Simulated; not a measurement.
# Li4Mn2Si2O8, LDA: a self-consistent calculation at fixed positions

Program: an electronic-structure code (development build), plane waves with its own PAW datasets. The cell is a slab in vacuum. It was generated, and needn't be a real material.

## Input

Lengths are in Å, energies in eV and positions fractional. Keys for the starting density, mixing and convergence are left out.

```yaml
crystal:
  lattice:
    - [4.899802, 0.0, 0.0]
    - [0.193226, 8.356407, 0.0]
    - [0.0, 0.0, 12.809599]
  atoms:
    - { symbol: Li, position: [0.014174, 0.152752, 0.294723] }
    - { symbol: Li, position: [0.513767, 0.869023, 0.083188] }
    - { symbol: Li, position: [0.036071, 0.433985, 0.129985] }
    - { symbol: Li, position: [0.506899, 0.576371, 0.252104] }
    - { symbol: Mn, position: [0.032533, 0.788922, 0.217649] }
    - { symbol: Mn, position: [0.489659, 0.226999, 0.159128] }
    - { symbol: Si, position: [6.2e-05, 0.086986, 0.048998] }
    - { symbol: Si, position: [0.505592, 0.508223, 0.01172] }
    - { symbol: O, position: [0.178004, 0.512628, 0.014369] }
    - { symbol: O, position: [0.663471, 0.064341, 0.053289] }
    - { symbol: O, position: [0.592553, 0.823693, 0.222613] }
    - { symbol: O, position: [0.092725, 0.207282, 0.144157] }
    - { symbol: O, position: [0.103228, 0.896273, 0.078266] }
    - { symbol: O, position: [0.627286, 0.116292, 0.295723] }
    - { symbol: O, position: [0.105551, 0.566931, 0.251513] }
    - { symbol: O, position: [0.604799, 0.441613, 0.116947] }
kpoints:
  mp_grid: { grid: [4, 2, 1], shift: [0.5, 0.0, 0.0] }
magnetization:
  spin_polarized: false
scf:
  occupations: { method: fermi_dirac }
  lower_state_search: "off"
hamiltonian:
  pseudopotentials: { kind: paw }
  xc: lda
basis:
  ecutwfc: 420
```

## Result

- Free energy: -14143.4067 eV per cell, -883.9629 eV per atom (its zero depends on the PAW datasets)
- Energy extrapolated to zero smearing: -14143.0317 eV per cell
- Valence electrons: 98
- k-points at the start of the run: 4
- Spin: not polarised

Electrons near each atom are the smooth valence density's integral over a sphere (radii in Å: Li 1.40, Mn 1.40, Si 1.40, O 0.95). The spheres may overlap, only waves up to 11 Å⁻¹ are summed, and the values aren't ionic charges.

| Atom | Electrons |
|---|---|
| Li 1 | 2.88 |
| Li 2 | 3.62 |
| Li 3 | 4.04 |
| Li 4 | 2.91 |
| Mn 5 | 14.22 |
| Mn 6 | 14.55 |
| Si 7 | 5.53 |
| Si 8 | 5.53 |
| O 9 | 5.71 |
| O 10 | 5.70 |
| O 11 | 5.40 |
| O 12 | 5.78 |
| O 13 | 5.67 |
| O 14 | 5.37 |
| O 15 | 5.50 |
| O 16 | 5.84 |

Long-wave Fourier components of the smooth valence density, as its integral over the cell times exp(-iG·r), in electrons:

| h k l | d, Å | Re | Im |
|---|---|---|---|
| 0 0 1 | 12.810 | 45.8 | -68.4 |
| 0 1 0 | 8.356 | 5.29 | -3.97 |
| 0 1 1 | 6.999 | -0.38 | -12.2 |
| 0 1 -1 | 6.999 | 0.54 | 0.14 |
| 0 0 2 | 6.405 | -19.8 | -42.2 |
| 0 1 2 | 5.083 | -10.9 | -10.8 |
| 0 1 -2 | 5.083 | 4.60 | -4.60 |
| 1 0 0 | 4.899 | -0.27 | -3.35 |
| 1 0 1 | 4.575 | -2.50 | -4.80 |
| 1 0 -1 | 4.575 | -1.10 | -3.98 |
| 0 0 3 | 4.270 | -13.9 | 2.17 |
| 1 1 0 | 4.269 | 3.90 | 28.0 |
| 1 -1 0 | 4.184 | -5.78 | -9.00 |
| 0 2 0 | 4.178 | -6.90 | -3.42 |

This state isn't known to be the ground state.
